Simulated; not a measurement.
# GdKO2, PBE: a self-consistent calculation at fixed positions

Program: an electronic-structure code (development build), plane waves with its own PAW datasets. The cell is a crystal's, with a point defect. It was generated, and needn't be a real material.

## Input

Lengths are in Å, energies in eV and positions fractional. Keys for the starting density, mixing and convergence are left out.

```yaml
crystal:
  lattice:
    - [3.624788, 0.006948, 0.004788]
    - [-1.806377, 3.081857, 0.004891]
    - [0.004371, -2.042156, 6.265019]
  atoms:
    - { symbol: Gd, position: [0.469685, 0.011486, 0.505753] }
    - { symbol: K, position: [0.990863, 0.99335, 0.007173] }
    - { symbol: O, position: [0.213847, 0.429256, 0.673206] }
    - { symbol: O, position: [0.778209, 0.570403, 0.334716] }
kpoints:
  mp_grid: { grid: [6, 6, 3], shift: [0.0, 0.5, 0.5] }
magnetization:
  spin_polarized: false
scf:
  occupations: { method: fermi_dirac }
  lower_state_search: "off"
hamiltonian:
  pseudopotentials: { kind: paw }
  xc: pbe
basis:
  ecutwfc: 420
```

## Result

- Free energy: -12002.9710 eV per cell, -3000.7428 eV per atom (its zero depends on the PAW datasets)
- Energy extrapolated to zero smearing: -12002.6026 eV per cell
- Valence electrons: 39
- k-points at the start of the run: 54
- Spin: not polarised

Electrons near each atom are the smooth valence density's integral over a sphere (radii in Å: Gd 1.40, K 1.40, O 0.95). The spheres may overlap, only waves up to 11 Å⁻¹ are summed, and the values aren't ionic charges.

| Atom | Electrons |
|---|---|
| Gd 1 | 16.00 |
| K 2 | 7.86 |
| O 3 | 5.64 |
| O 4 | 5.63 |

Long-wave Fourier components of the smooth valence density, as the integral over the cell of the density times exp(-iG·r), in electrons:

| h k l | d, Å | Re | Im |
|---|---|---|---|
| 0 0 1 | 6.270 | -13.5 | 0.35 |
| 0 0 2 | 3.135 | 11.1 | -1.01 |
| 1 0 0 | 3.091 | -3.50 | -1.69 |
| 1 -1 0 | 3.078 | -2.95 | -2.65 |
| 0 1 -1 | 3.042 | -4.92 | 0.84 |
| 1 0 -1 | 2.966 | 6.49 | 2.42 |
| 1 -1 1 | 2.961 | 6.39 | 2.20 |
| 0 1 0 | 2.936 | 7.12 | -0.55 |
| 1 0 1 | 2.612 | 19.9 | 1.47 |
| 1 -1 -1 | 2.600 | 19.2 | 3.26 |
| 0 1 -2 | 2.574 | 20.3 | 0.92 |
| 1 -1 2 | 2.401 | 0.86 | -2.03 |
| 1 0 -2 | 2.401 | 1.16 | -1.21 |
| 0 1 1 | 2.391 | 1.63 | 0.76 |

This state isn't known to be the ground state. Spin polarisation was switched off, and a magnetic state may lie much lower.
